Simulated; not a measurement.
# GeO4Ca2, PBE: a self-consistent calculation at fixed positions

Program: an electronic-structure code (development build), plane waves with its own PAW datasets. The cell matches entry 1527982 of the Crystallography Open Database, at 0.996 times its volume per atom.

## Input

Lengths are in Å, energies in eV and positions fractional. Keys for the starting density, mixing and convergence are left out.

```yaml
crystal:
  lattice:
    - [0.0, 3.69477, 0.0]
    - [3.69477, 0.0, 0.0]
    - [1.847385, 1.847385, -5.931604]
  atoms:
    - { symbol: Ge, position: [0.0, 0.0, 0.0] }
    - { symbol: O, position: [0.162, 0.162, 0.676] }
    - { symbol: O, position: [0.838, 0.838, 0.324] }
    - { symbol: O, position: [0.0, 0.5, 0.0] }
    - { symbol: O, position: [0.5, 0.0, 0.0] }
    - { symbol: Ca, position: [0.353, 0.353, 0.294] }
    - { symbol: Ca, position: [0.647, 0.647, 0.706] }
kpoints:
  mp_grid: { grid: [5, 5, 3], shift: [0.5, 0.5, 0.0] }
magnetization:
  spin_polarized: false
scf:
  occupations: { method: methfessel_paxton, width: 0.047 }
  lower_state_search: "off"
hamiltonian:
  pseudopotentials: { kind: paw }
  xc: pbe
basis:
  ecutwfc: 420
```

## Result

- Free energy: -10205.4863 eV per cell, -1457.9266 eV per atom (its zero depends on the PAW datasets)
- Energy extrapolated to zero smearing: -10205.4863 eV per cell
- Valence electrons: 58
- k-points at the start of the run: 24
- Spin: not polarised

Electrons near each atom are the smooth valence density's integral over a sphere (radii in Å: Ge 1.40, O 0.95, Ca 1.40). The spheres may overlap, only waves up to 11 Å⁻¹ are summed, and the values aren't ionic charges.

| Atom | Electrons |
|---|---|
| Ge 1 | 14.87 |
| O 2 | 5.71 |
| O 3 | 5.71 |
| O 4 | 5.85 |
| O 5 | 5.85 |
| Ca 6 | 8.54 |
| Ca 7 | 8.54 |

Long-wave Fourier components of the smooth valence density, as its integral over the cell times exp(-iG·r), in electrons:

| h k l | d, Å | Re | Im |
|---|---|---|---|
| 0 0 1 | 5.932 | 14.0 | 0.00 |
| 0 1 0 | 3.528 | 7.79 | 0.00 |
| 0 1 1 | 3.528 | 7.79 | 0.00 |
| 1 0 0 | 3.528 | 7.79 | 0.00 |
| 1 0 1 | 3.528 | 7.79 | 0.00 |
| 0 0 2 | 2.966 | 3.47 | 0.00 |
| 0 1 2 | 2.700 | 10.1 | 0.00 |
| 0 1 -1 | 2.700 | 10.1 | 0.00 |
| 1 0 2 | 2.700 | 10.1 | 0.00 |
| 1 0 -1 | 2.700 | 10.1 | 0.00 |
| 1 1 1 | 2.613 | 18.7 | 0.00 |
| 1 -1 0 | 2.613 | 18.7 | 0.00 |
| 1 1 0 | 2.391 | -5.18 | 0.00 |
| 1 1 2 | 2.391 | -5.18 | 0.00 |

This state isn't known to be the ground state.
